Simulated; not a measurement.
# VRh3, HSE06: a self-consistent calculation at fixed positions

Program: an electronic-structure code (development build), plane waves with its own PAW datasets. The cell is strained, with displaced atoms. It was generated, and needn't be a real material.

## Input

Lengths are in Å, energies in eV and positions fractional. Keys for the starting density, mixing and convergence are left out.

```yaml
crystal:
  lattice:
    - [3.832701, 0.057955, -0.064182]
    - [0.057955, 3.910005, 0.034903]
    - [-0.064182, 0.034903, 3.863089]
  atoms:
    - { symbol: V, position: [0.984095, 0.054677, 0.987947], spin: 2.0 }
    - { symbol: Rh, position: [0.065038, 0.521487, 0.498773], spin: 1.0 }
    - { symbol: Rh, position: [0.507257, 0.00285, 0.537148], spin: 1.0 }
    - { symbol: Rh, position: [0.587452, 0.532413, 0.042087], spin: 1.0 }
kpoints:
  mp_grid: { grid: [5, 5, 5], shift: [0, 0, 0] }
magnetization:
  spin_polarized: true
scf:
  occupations: { method: fermi_dirac }
hamiltonian:
  pseudopotentials: { kind: paw }
  xc: hse06
basis:
  ecutwfc: 420
```

## Result

- Free energy: -22126.0629 eV per cell, -5531.5157 eV per atom (its zero depends on the PAW datasets)
- Energy extrapolated to zero smearing: -22126.0186 eV per cell
- Valence electrons: 64
- k-points at the start of the run: 63
- Spin: collinear
- Total spin moment of the cell: about -1.0 μB

Electrons near each atom are the smooth valence density's integral over a sphere (radii in Å: V 1.40, Rh 1.40). The spheres may overlap, only waves up to 11 Å⁻¹ are summed, and the values aren't ionic charges. The spin moments are the program's own, from other spheres that don't overlap.

| Atom | Electrons | Spin moment, μB |
|---|---|---|
| V 1 | 12.25 | 1.44 |
| Rh 2 | 16.43 | -0.94 |
| Rh 3 | 16.42 | -0.93 |
| Rh 4 | 16.47 | -0.89 |

Long-wave Fourier components of the smooth valence density, as the integral over the cell of the density times exp(-iG·r), in electrons:

| h k l | d, Å | Re | Im |
|---|---|---|---|
| 0 1 0 | 3.908 | -3.29 | 0.79 |
| 0 0 1 | 3.861 | -3.20 | 0.28 |
| 1 0 0 | 3.830 | -2.26 | 3.17 |
| 1 1 0 | 2.778 | -3.71 | -2.90 |
| 0 1 1 | 2.773 | -1.18 | 3.68 |
| 1 0 -1 | 2.766 | -1.12 | 8.92 |
| 0 1 -1 | 2.721 | -2.69 | -7.24 |
| 1 -1 0 | 2.695 | -3.10 | 2.87 |
| 1 0 1 | 2.674 | 1.20 | 9.47 |
| 1 1 -1 | 2.267 | 27.7 | -8.55 |
| 1 -1 -1 | 2.249 | 29.0 | 1.09 |
| 1 1 1 | 2.243 | 24.6 | -14.0 |
| 1 -1 1 | 2.173 | 25.9 | -5.16 |
| 0 2 0 | 1.954 | 22.7 | -7.92 |

This state isn't known to be the ground state.
